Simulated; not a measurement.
# Tb2As2, PBE: a self-consistent calculation at fixed positions

Program: an electronic-structure code (development build), plane waves with its own PAW datasets. The cell matches entry 9008733 of the Crystallography Open Database, at 0.977 times its volume per atom.

## Input

Lengths are in Å, energies in eV and positions fractional. Keys for the starting density, mixing and convergence are left out.

```yaml
crystal:
  lattice:
    - [2.8912433, 2.8912433, 5.78248661]
    - [5.78248661, 2.8912433, 2.8912433]
    - [2.8912433, 5.78248661, 2.8912433]
  atoms:
    - { symbol: Tb, position: [0.0, 0.0, 0.0] }
    - { symbol: Tb, position: [0.5, 0.5, 0.5] }
    - { symbol: As, position: [0.25, 0.25, 0.25] }
    - { symbol: As, position: [0.75, 0.75, 0.75] }
kpoints:
  mp_grid: { grid: [5, 5, 5], shift: [0.0, 0.0, 0.0] }
magnetization:
  spin_polarized: true
scf:
  occupations: { method: fermi_dirac, width: 0.0734 }
hamiltonian:
  pseudopotentials: { kind: paw }
  xc: pbe
basis:
  ecutwfc: 420
```

## Result

- Free energy: -29605.7121 eV per cell, -7401.4280 eV per atom (its zero depends on the PAW datasets)
- Energy extrapolated to zero smearing: -29605.6525 eV per cell
- Valence electrons: 68
- k-points at the start of the run: 63 (the crystal's symmetry wasn't imposed)
- Spin: collinear
- Total spin moment of the cell: about 0.0 μB

Electrons near each atom are the smooth valence density's integral over a sphere (radii in Å: Tb 1.40, As 1.40). The spheres may overlap, only waves up to 11 Å⁻¹ are summed, and the values aren't ionic charges. The spin moments are the program's own, from other spheres that don't overlap.

| Atom | Electrons | Spin moment, μB |
|---|---|---|
| Tb 1 | 16.72 | 5.89 |
| Tb 2 | 16.72 | -5.89 |
| As 3 | 14.25 | 0.00 |
| As 4 | 14.25 | 0.00 |

Long-wave Fourier components of the smooth valence density, as its integral over the cell times exp(-iG·r), in electrons:

| h k l | d, Å | Re | Im |
|---|---|---|---|
| 0 1 1 | 3.338 | 3.18 | 0.00 |
| 1 0 1 | 3.338 | 3.18 | 0.00 |
| 1 1 0 | 3.338 | 3.18 | 0.00 |
| 2 2 2 | 3.338 | 3.18 | 0.00 |
| 1 1 2 | 2.891 | 42.0 | 0.00 |
| 1 2 1 | 2.891 | 42.0 | 0.00 |
| 2 1 1 | 2.891 | 42.0 | 0.00 |
| 1 -1 0 | 2.044 | 30.2 | 0.00 |
| 0 1 -1 | 2.044 | 30.2 | 0.00 |
| 1 0 -1 | 2.044 | 30.2 | 0.00 |
| 2 3 3 | 2.044 | 30.2 | 0.00 |
| 3 2 3 | 2.044 | 30.2 | 0.00 |
| 3 3 2 | 2.044 | 30.2 | 0.00 |
| 0 0 2 | 1.744 | 0.25 | 0.00 |

This state isn't known to be the ground state. An open f shell has many self-consistent states, and a run often ends in a higher one.
